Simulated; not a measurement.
# N6La3V2, a composed functional: a self-consistent calculation at fixed positions

Program: an electronic-structure code (development build), plane waves with its own PAW datasets. The cell is a slab in vacuum. It was generated, and needn't be a real material.

## Input

Lengths are in Å, energies in eV and positions fractional. Keys for the starting density, mixing and convergence are left out.

```yaml
crystal:
  lattice:
    - [3.897519, 0.0, 0.0]
    - [1.669522, -10.025009, 0.0]
    - [0.0, 0.0, 13.428397]
  atoms:
    - { symbol: "N", position: [0.854862, 0.261914, 0.25864] }
    - { symbol: "N", position: [0.379668, 0.2015, 0.123396] }
    - { symbol: "N", position: [0.123797, 0.805761, 0.025082] }
    - { symbol: "N", position: [0.541237, 0.89422, 0.164609] }
    - { symbol: La, position: [0.976337, 0.035352, 0.140816] }
    - { symbol: V, position: [0.34077, 0.264907, 0.252832] }
    - { symbol: V, position: [0.575793, 0.808419, 0.033049] }
    - { symbol: "N", position: [0.30756, 0.461114, 0.217931] }
    - { symbol: "N", position: [0.701937, 0.61243, 0.041821] }
    - { symbol: La, position: [0.854267, 0.390913, 0.089361] }
    - { symbol: La, position: [0.141239, 0.690586, 0.205488] }
kpoints:
  mp_grid: { grid: [5, 2, 1], shift: [0.5, 0.5, 0.0] }
magnetization:
  spin_polarized: false
scf:
  occupations: { method: fermi_dirac, width: 0.06 }
  lower_state_search: "off"
hamiltonian:
  pseudopotentials: { kind: paw }
  xc:
    exchange: { pbe: { weight: 1.0, kappa: 1.128, mu: 0.1491 } }
    correlation: pbe
basis:
  ecutwfc: 420
```

## Result

- Free energy: -26607.8135 eV per cell, -2418.8921 eV per atom (its zero depends on the PAW datasets)
- Energy extrapolated to zero smearing: -26607.7659 eV per cell
- Valence electrons: 89
- k-points at the start of the run: 5
- Spin: not polarised

Electrons near each atom are the smooth valence density's integral over a sphere (radii in Å: N 1.02, La 1.40, V 1.40). The spheres may overlap, only waves up to 11 Å⁻¹ are summed, and the values aren't ionic charges.

| Atom | Electrons |
|---|---|
| N 1 | 4.78 |
| N 2 | 4.81 |
| N 3 | 4.82 |
| N 4 | 4.78 |
| La 5 | 8.32 |
| V 6 | 12.96 |
| V 7 | 13.00 |
| N 8 | 4.69 |
| N 9 | 4.63 |
| La 10 | 8.30 |
| La 11 | 8.25 |

Long-wave Fourier components of the smooth valence density, as its integral over the cell times exp(-iG·r), in electrons:

| h k l | d, Å | Re | Im |
|---|---|---|---|
| 0 0 1 | 13.428 | 46.8 | -58.2 |
| 0 1 0 | 10.025 | -0.28 | 0.06 |
| 0 1 1 | 8.033 | -8.27 | 15.1 |
| 0 1 -1 | 8.033 | 14.4 | 11.6 |
| 0 0 2 | 6.714 | -9.04 | -39.7 |
| 0 1 2 | 5.579 | 7.51 | 19.7 |
| 0 1 -2 | 5.579 | 0.88 | 27.3 |
| 0 2 0 | 5.013 | -21.3 | 11.2 |
| 0 2 1 | 4.696 | -3.15 | 22.0 |
| 0 2 -1 | 4.696 | -11.8 | -5.02 |
| 0 0 3 | 4.476 | -5.43 | -1.76 |
| 0 1 3 | 4.087 | 9.44 | 4.08 |
| 0 1 -3 | 4.087 | -15.9 | 15.6 |
| 0 2 2 | 4.017 | 7.62 | 5.09 |

This state isn't known to be the ground state.
